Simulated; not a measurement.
# Ga4Na, PBE with spin-orbit coupling: a self-consistent calculation at fixed positions

Program: an electronic-structure code (development build), plane waves with its own PAW datasets. The cell is strained, with displaced atoms. It was generated, and needn't be a real material.

## Input

Lengths are in Å, energies in eV and positions fractional. Keys for the starting density, mixing and convergence are left out.

```yaml
crystal:
  lattice:
    - [0.083134, 4.3167, -0.024562]
    - [4.162682, 0.083134, 0.055634]
    - [2.049199, 2.232459, -5.68879]
  atoms:
    - { symbol: Ga, position: [0.354965, 0.336553, 0.249555] }
    - { symbol: Ga, position: [0.67402, 0.602601, 0.756319] }
    - { symbol: Na, position: [0.053552, 0.022186, 0.000885] }
    - { symbol: Ga, position: [0.730911, 0.261024, 0.505697] }
    - { symbol: Ga, position: [0.2762, 0.813164, 0.479296] }
kpoints:
  mp_grid: { grid: [5, 5, 3], shift: [0.0, 0.0, 0.0] }
magnetization:
  noncollinear: true
  spin_orbit: true
scf:
  occupations: { method: fermi_dirac }
hamiltonian:
  pseudopotentials: { kind: paw_fr }
  xc: pbe
basis:
  ecutwfc: 420
```

## Result

- Free energy: -16618.6898 eV per cell, -3323.7380 eV per atom (its zero depends on the PAW datasets)
- Energy extrapolated to zero smearing: -16618.6647 eV per cell
- Valence electrons: 61
- k-points at the start of the run: 38
- Spin: spinor wavefunctions, with every site's spin moment under 0.01 μB

Electrons near each atom are the smooth valence density's integral over a sphere (radii in Å: Ga 1.40, Na 1.40). The spheres may overlap, only waves up to 11 Å⁻¹ are summed, and the values aren't ionic charges.

| Atom | Electrons |
|---|---|
| Ga 1 | 12.25 |
| Ga 2 | 12.04 |
| Na 3 | 8.24 |
| Ga 4 | 12.11 |
| Ga 5 | 12.20 |

Long-wave Fourier components of the smooth valence density, as its integral over the cell times exp(-iG·r), in electrons:

| h k l | d, Å | Re | Im |
|---|---|---|---|
| 0 0 1 | 5.702 | -14.4 | -1.14 |
| 1 0 1 | 4.051 | -9.60 | -0.50 |
| 1 0 0 | 4.019 | -7.20 | -1.36 |
| 0 1 0 | 3.941 | -3.12 | -4.44 |
| 0 1 1 | 3.874 | -9.74 | -3.41 |
| 1 1 1 | 3.055 | 5.88 | 2.06 |
| 1 -1 0 | 2.937 | 5.82 | -10.0 |
| 1 0 2 | 2.870 | 15.4 | -3.33 |
| 0 0 2 | 2.851 | 6.17 | 2.20 |
| 0 1 -1 | 2.844 | 14.8 | 3.04 |
| 1 0 -1 | 2.835 | 24.6 | -3.45 |
| 0 1 2 | 2.770 | 17.2 | 0.79 |
| 1 1 0 | 2.705 | 16.9 | -7.48 |
| 1 1 2 | 2.681 | 27.4 | -5.35 |

This state isn't known to be the ground state.
